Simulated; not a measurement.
# SnCoS4Cu2, PBE: a self-consistent calculation at fixed positions

Program: an electronic-structure code (development build), plane waves with its own PAW datasets. The cell is disordered. It was generated, and needn't be a real material.

## Input

Lengths are in Å, energies in eV and positions fractional. Keys for the starting density, mixing and convergence are left out.

```yaml
crystal:
  lattice:
    - [5.264284, 0.460896, 3.906387]
    - [-0.692995, 5.335676, 0.874284]
    - [-1.278962, -0.436022, 4.567741]
  atoms:
    - { symbol: Sn, position: [0.086179, 0.098216, 0.606485] }
    - { symbol: Co, position: [0.922328, 0.623287, 0.156445] }
    - { symbol: S, position: [0.262537, 0.898809, 0.050604] }
    - { symbol: S, position: [0.293486, 0.360901, 0.987673] }
    - { symbol: S, position: [0.477219, 0.829543, 0.442717] }
    - { symbol: S, position: [0.645449, 0.045509, 0.90356] }
    - { symbol: Cu, position: [0.687524, 0.561614, 0.77753] }
    - { symbol: Cu, position: [0.514716, 0.33011, 0.386445] }
kpoints:
  mp_grid: { grid: [3, 4, 4], shift: [0.0, 0.5, 0.0] }
magnetization:
  spin_polarized: false
scf:
  occupations: { method: fermi_dirac }
  lower_state_search: "off"
hamiltonian:
  pseudopotentials: { kind: paw }
  xc: pbe
basis:
  ecutwfc: 420
```

## Result

- Free energy: -28003.2129 eV per cell, -3500.4016 eV per atom (its zero depends on the PAW datasets)
- Energy extrapolated to zero smearing: -28003.0551 eV per cell
- Valence electrons: 93
- k-points at the start of the run: 24
- Spin: not polarised

Electrons near each atom are the smooth valence density's integral over a sphere (radii in Å: Sn 1.40, Co 1.39, S 1.32, Cu 1.40). The spheres may overlap, only waves up to 11 Å⁻¹ are summed, and the values aren't ionic charges.

| Atom | Electrons |
|---|---|
| Sn 1 | 12.03 |
| Co 2 | 15.98 |
| S 3 | 5.18 |
| S 4 | 5.13 |
| S 5 | 5.10 |
| S 6 | 5.12 |
| Cu 7 | 18.11 |
| Cu 8 | 18.10 |

Long-wave Fourier components of the smooth valence density, as its integral over the cell times exp(-iG·r), in electrons:

| h k l | d, Å | Re | Im |
|---|---|---|---|
| 1 0 0 | 6.157 | -9.83 | 12.7 |
| 0 1 0 | 5.422 | -18.6 | -2.57 |
| 0 0 1 | 4.450 | -2.40 | -0.21 |
| 1 0 1 | 4.397 | 3.80 | 4.36 |
| 1 1 0 | 4.131 | -3.28 | -8.09 |
| 1 -1 0 | 4.010 | 19.1 | -35.1 |
| 1 1 1 | 3.600 | 11.6 | 8.37 |
| 0 1 1 | 3.587 | -7.74 | 20.4 |
| 0 1 -1 | 3.309 | -4.93 | 12.9 |
| 1 -1 1 | 3.256 | -21.3 | 14.7 |
| 1 0 -1 | 3.130 | 18.1 | 5.89 |
| 2 0 0 | 3.078 | 11.9 | -9.88 |
| 2 0 1 | 3.076 | 3.97 | -13.1 |
| 2 1 1 | 2.781 | -6.31 | 37.6 |

This state isn't known to be the ground state.
